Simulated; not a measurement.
# NiS, a composed functional: a self-consistent calculation at fixed positions

Program: an electronic-structure code (development build), plane waves with its own PAW datasets. The cell is a known structure type with other elements put in, at an estimated volume. It was generated, and needn't be a real material.

## Input

Lengths are in Å, energies in eV and positions fractional. Keys for the starting density, mixing and convergence are left out.

```yaml
crystal:
  lattice:
    - [0.0, 2.473114, 2.473114]
    - [2.473114, 0.0, 2.473114]
    - [2.473114, 2.473114, 0.0]
  atoms:
    - { symbol: Ni, position: [0.0, 0.0, 0.0], spin: 2.0 }
    - { symbol: S, position: [0.5, 0.5, 0.5] }
kpoints:
  mp_grid: { grid: [4, 4, 4], shift: [0, 0, 0] }
magnetization:
  spin_polarized: true
scf:
  occupations: { method: gaussian, width: 0.0177 }
hamiltonian:
  pseudopotentials: { kind: paw }
  xc:
    exchange: pbe
    correlation: pbe
    exx: { coeff: 0.368, omega: 0.308 }
basis:
  ecutwfc: 420
```

## Result

- Free energy: -6741.5375 eV per cell, -3370.7687 eV per atom (its zero depends on the PAW datasets)
- Energy extrapolated to zero smearing: -6741.5375 eV per cell
- Valence electrons: 24
- k-points at the start of the run: 8
- Spin: collinear
- Total spin moment of the cell: about 2.0 μB

Electrons near each atom are the smooth valence density's integral over a sphere (radii in Å: Ni 1.38, S 1.32). The spheres may overlap, only waves up to 11 Å⁻¹ are summed, and the values aren't ionic charges. The spin moments are the program's own, from other spheres that don't overlap.

| Atom | Electrons | Spin moment, μB |
|---|---|---|
| Ni 1 | 17.11 | 1.73 |
| S 2 | 5.58 | 0.21 |

Long-wave Fourier components of the smooth valence density, as the integral over the cell of the density times exp(-iG·r), in electrons:

| h k l | d, Å | Re | Im |
|---|---|---|---|
| 0 1 0 | 2.856 | 10.7 | 0.00 |
| 1 0 0 | 2.856 | 10.7 | 0.00 |
| 1 1 1 | 2.856 | 10.7 | 0.00 |
| 0 0 1 | 2.856 | 10.7 | 0.00 |
| 0 1 1 | 2.473 | 13.9 | 0.00 |
| 1 0 1 | 2.473 | 13.9 | 0.00 |
| 1 1 0 | 2.473 | 13.9 | 0.00 |
| 1 -1 0 | 1.749 | 9.65 | 0.00 |
| 0 1 -1 | 1.749 | 9.65 | 0.00 |
| 1 0 -1 | 1.749 | 9.65 | 0.00 |
| 1 2 1 | 1.749 | 9.65 | 0.00 |
| 2 1 1 | 1.749 | 9.65 | 0.00 |
| 1 1 2 | 1.749 | 9.65 | 0.00 |
| 0 1 2 | 1.491 | 7.90 | 0.00 |

This state isn't known to be the ground state.
